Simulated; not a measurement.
# Hf2Co4Sn2, PBE with spin-orbit coupling: a self-consistent calculation at fixed positions

Program: an electronic-structure code (development build), plane waves with its own PAW datasets. The cell is strained, with displaced atoms. It was generated, and needn't be a real material.

## Input

Lengths are in Å, energies in eV and positions fractional. Keys for the starting density, mixing and convergence are left out.

```yaml
crystal:
  lattice:
    - [-3.011214, -0.012765, 3.123111]
    - [2.926303, -0.012732, 3.0382]
    - [3.3e-05, 5.968885, -0.025497]
  atoms:
    - { symbol: Hf, position: [0.00853, 0.995241, 0.010458] }
    - { symbol: Hf, position: [0.504887, 0.495554, 0.502561] }
    - { symbol: Co, position: [0.994092, 0.471216, 0.251292] }
    - { symbol: Co, position: [0.51598, 0.007714, 0.752491] }
    - { symbol: Co, position: [0.991547, 0.499614, 0.744904] }
    - { symbol: Co, position: [0.502896, 0.994102, 0.255747] }
    - { symbol: Sn, position: [0.995711, 0.009436, 0.488708] }
    - { symbol: Sn, position: [0.482107, 0.488644, 0.000585] }
kpoints:
  mp_grid: { grid: [4, 4, 3], shift: [0.0, 0.0, 0.0] }
magnetization:
  noncollinear: true
  spin_orbit: true
scf:
  occupations: { method: cold, width: 0.016 }
hamiltonian:
  pseudopotentials: { kind: paw_fr }
  xc: pbe
basis:
  ecutwfc: 420
```

## Result

- Free energy: -64039.8142 eV per cell, -8004.9768 eV per atom (its zero depends on the PAW datasets)
- Energy extrapolated to zero smearing: -64039.8144 eV per cell
- Valence electrons: 148
- k-points at the start of the run: 26
- Spin: spinor wavefunctions, with every site's spin moment under 0.01 μB

Electrons near each atom are the smooth valence density's integral over a sphere (radii in Å: Hf 1.40, Co 1.39, Sn 1.40). The spheres may overlap, only waves up to 11 Å⁻¹ are summed, and the values aren't ionic charges.

| Atom | Electrons |
|---|---|
| Hf 1 | 24.47 |
| Hf 2 | 24.50 |
| Co 3 | 17.26 |
| Co 4 | 17.12 |
| Co 5 | 17.11 |
| Co 6 | 17.22 |
| Sn 7 | 12.85 |
| Sn 8 | 12.83 |

Long-wave Fourier components of the smooth valence density, as the integral over the cell of the density times exp(-iG·r), in electrons:

| h k l | d, Å | Re | Im |
|---|---|---|---|
| 0 0 1 | 5.969 | -0.97 | -2.04 |
| 1 0 0 | 4.335 | 0.09 | 1.69 |
| 0 1 0 | 4.215 | 0.21 | -4.15 |
| 1 0 -1 | 3.517 | 21.0 | -0.77 |
| 1 0 1 | 3.498 | 18.1 | -5.06 |
| 0 1 -1 | 3.453 | 21.2 | 3.37 |
| 0 1 1 | 3.434 | 18.7 | -1.40 |
| 1 1 0 | 3.080 | 1.13 | -1.05 |
| 0 0 2 | 2.984 | 0.24 | -1.04 |
| 1 -1 0 | 2.968 | 0.39 | 1.10 |
| 1 1 -1 | 2.746 | 4.62 | 2.86 |
| 1 1 1 | 2.728 | -3.43 | -0.15 |
| 1 -1 1 | 2.658 | 3.03 | -2.14 |
| 1 -1 -1 | 2.657 | -1.64 | 0.71 |

This state isn't known to be the ground state.
